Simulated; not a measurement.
# Br8Ta2, LDA with spin-orbit coupling: a self-consistent calculation at fixed positions

Program: an electronic-structure code (development build), plane waves with its own PAW datasets. The cell is a known structure type with other elements put in, at an estimated volume. It was generated, and needn't be a real material.

## Input

Lengths are in Å, energies in eV and positions fractional. Keys for the starting density, mixing and convergence are left out.

```yaml
crystal:
  lattice:
    - [0.0, 7.099415, 0.0]
    - [6.233863, -3.549707, 0.0]
    - [-0.57532, 3.549707, -6.389075]
  atoms:
    - { symbol: Br, position: [0.1871, 0.2105, 0.8363] }
    - { symbol: Br, position: [0.8129, 0.7895, 0.1637] }
    - { symbol: Br, position: [0.2871, 0.7597, 0.1855] }
    - { symbol: Br, position: [0.7129, 0.2403, 0.8145] }
    - { symbol: Br, position: [0.2792, 0.7443, 0.6983] }
    - { symbol: Br, position: [0.2332, 0.2557, 0.3017] }
    - { symbol: Br, position: [0.7208, 0.2557, 0.3017] }
    - { symbol: Br, position: [0.7668, 0.7443, 0.6983] }
    - { symbol: Ta, position: [0.27974, 0.0, 0.0] }
    - { symbol: Ta, position: [0.72026, 0.0, 0.0] }
kpoints:
  mp_grid: { grid: [3, 3, 3], shift: [0.0, 0.0, 0.0] }
magnetization:
  noncollinear: true
  spin_orbit: true
scf:
  occupations: { method: fermi_dirac }
hamiltonian:
  pseudopotentials: { kind: paw_fr }
  xc: lda
basis:
  ecutwfc: 420
```

## Result

- Free energy: -40970.8537 eV per cell, -4097.0854 eV per atom (its zero depends on the PAW datasets)
- Energy extrapolated to zero smearing: -40970.8468 eV per cell
- Valence electrons: 82
- k-points at the start of the run: 10
- Spin: spinor wavefunctions, with every site's spin moment under 0.01 μB

Electrons near each atom are the smooth valence density's integral over a sphere (radii in Å: Br 1.40, Ta 1.40). The spheres may overlap, only waves up to 11 Å⁻¹ are summed, and the values aren't ionic charges.

| Atom | Electrons |
|---|---|
| Br 1 | 6.12 |
| Br 2 | 6.12 |
| Br 3 | 6.17 |
| Br 4 | 6.17 |
| Br 5 | 6.13 |
| Br 6 | 6.13 |
| Br 7 | 6.13 |
| Br 8 | 6.13 |
| Ta 9 | 11.31 |
| Ta 10 | 11.31 |

Long-wave Fourier components of the smooth valence density, as its integral over the cell times exp(-iG·r), in electrons:

| h k l | d, Å | Re | Im |
|---|---|---|---|
| 0 0 1 | 6.389 | 24.7 | 0.00 |
| 0 1 0 | 6.209 | 24.1 | 0.00 |
| 1 0 0 | 5.651 | -3.03 | 0.00 |
| 1 -1 1 | 5.651 | -3.03 | 0.00 |
| 1 0 1 | 5.457 | -3.52 | 0.00 |
| 1 -1 0 | 5.457 | -3.52 | 0.00 |
| 0 1 -1 | 4.667 | 22.0 | 0.00 |
| 0 1 1 | 4.266 | 17.6 | 0.00 |
| 1 -1 2 | 3.579 | -1.16 | 0.00 |
| 1 0 -1 | 3.579 | -1.16 | 0.00 |
| 2 -1 1 | 3.550 | -14.1 | 0.00 |
| 1 1 0 | 3.515 | -1.86 | 0.00 |
| 1 -2 1 | 3.515 | -1.86 | 0.00 |
| 1 0 2 | 3.433 | -1.70 | 0.00 |

This state isn't known to be the ground state.
